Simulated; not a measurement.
# Sb2F6, r2SCAN: a self-consistent calculation at fixed positions

Program: an electronic-structure code (development build), plane waves with its own PAW datasets. The cell is strained, with displaced atoms. It was generated, and needn't be a real material.

## Input

Lengths are in Å, energies in eV and positions fractional. Keys for the starting density, mixing and convergence are left out.

```yaml
crystal:
  lattice:
    - [2.600112, 3.877503, 0.04066]
    - [2.471918, -3.792441, 0.000277]
    - [-0.060042, -0.0393, -7.530502]
  atoms:
    - { symbol: Sb, position: [0.210305, 0.779011, 0.752567] }
    - { symbol: Sb, position: [0.792254, 0.215089, 0.251473] }
    - { symbol: F, position: [0.604435, 0.715489, 0.750748] }
    - { symbol: F, position: [0.701186, 0.584833, 0.256258] }
    - { symbol: F, position: [0.034334, 0.454107, 0.923716] }
    - { symbol: F, position: [0.033135, 0.446181, 0.567014] }
    - { symbol: F, position: [0.445288, 0.039654, 0.067645] }
    - { symbol: F, position: [0.45181, 0.042335, 0.429395] }
kpoints:
  mp_grid: { grid: [4, 4, 3], shift: [0.0, 0.5, 0.0] }
magnetization:
  spin_polarized: false
scf:
  occupations: { method: fermi_dirac }
  lower_state_search: "off"
hamiltonian:
  pseudopotentials: { kind: paw }
  xc: r2scan
basis:
  ecutwfc: 500
```

## Result

- Free energy: -17858.9708 eV per cell, -2232.3714 eV per atom (its zero depends on the PAW datasets)
- Energy extrapolated to zero smearing: -17858.9708 eV per cell
- Valence electrons: 72
- k-points at the start of the run: 24
- Spin: not polarised

Electrons near each atom are the smooth valence density's integral over a sphere (radii in Å: Sb 1.40, F 0.96). The spheres may overlap, only waves up to 11 Å⁻¹ are summed, and the values aren't ionic charges.

| Atom | Electrons |
|---|---|
| Sb 1 | 13.25 |
| Sb 2 | 13.17 |
| F 3 | 6.74 |
| F 4 | 6.78 |
| F 5 | 6.77 |
| F 6 | 6.74 |
| F 7 | 6.72 |
| F 8 | 6.72 |

Long-wave Fourier components of the smooth valence density, as the integral over the cell of the density times exp(-iG·r), in electrons:

| h k l | d, Å | Re | Im |
|---|---|---|---|
| 0 0 1 | 7.529 | -0.28 | 0.22 |
| 1 0 0 | 4.295 | -0.96 | 3.03 |
| 0 1 0 | 4.165 | -2.09 | 2.21 |
| 1 -1 0 | 3.833 | -29.7 | -0.27 |
| 0 0 2 | 3.765 | -17.0 | 1.60 |
| 1 0 -1 | 3.762 | -21.1 | -7.43 |
| 1 0 1 | 3.700 | 20.8 | 6.03 |
| 0 1 -1 | 3.656 | 22.3 | 6.75 |
| 0 1 1 | 3.633 | -21.5 | -5.68 |
| 1 -1 -1 | 3.430 | 4.09 | 0.06 |
| 1 -1 1 | 3.402 | -4.40 | -0.71 |
| 1 0 -2 | 2.858 | 1.59 | -11.9 |
| 1 0 2 | 2.805 | 0.95 | -11.6 |
| 0 1 -2 | 2.803 | 2.86 | -11.0 |

This state isn't known to be the ground state.
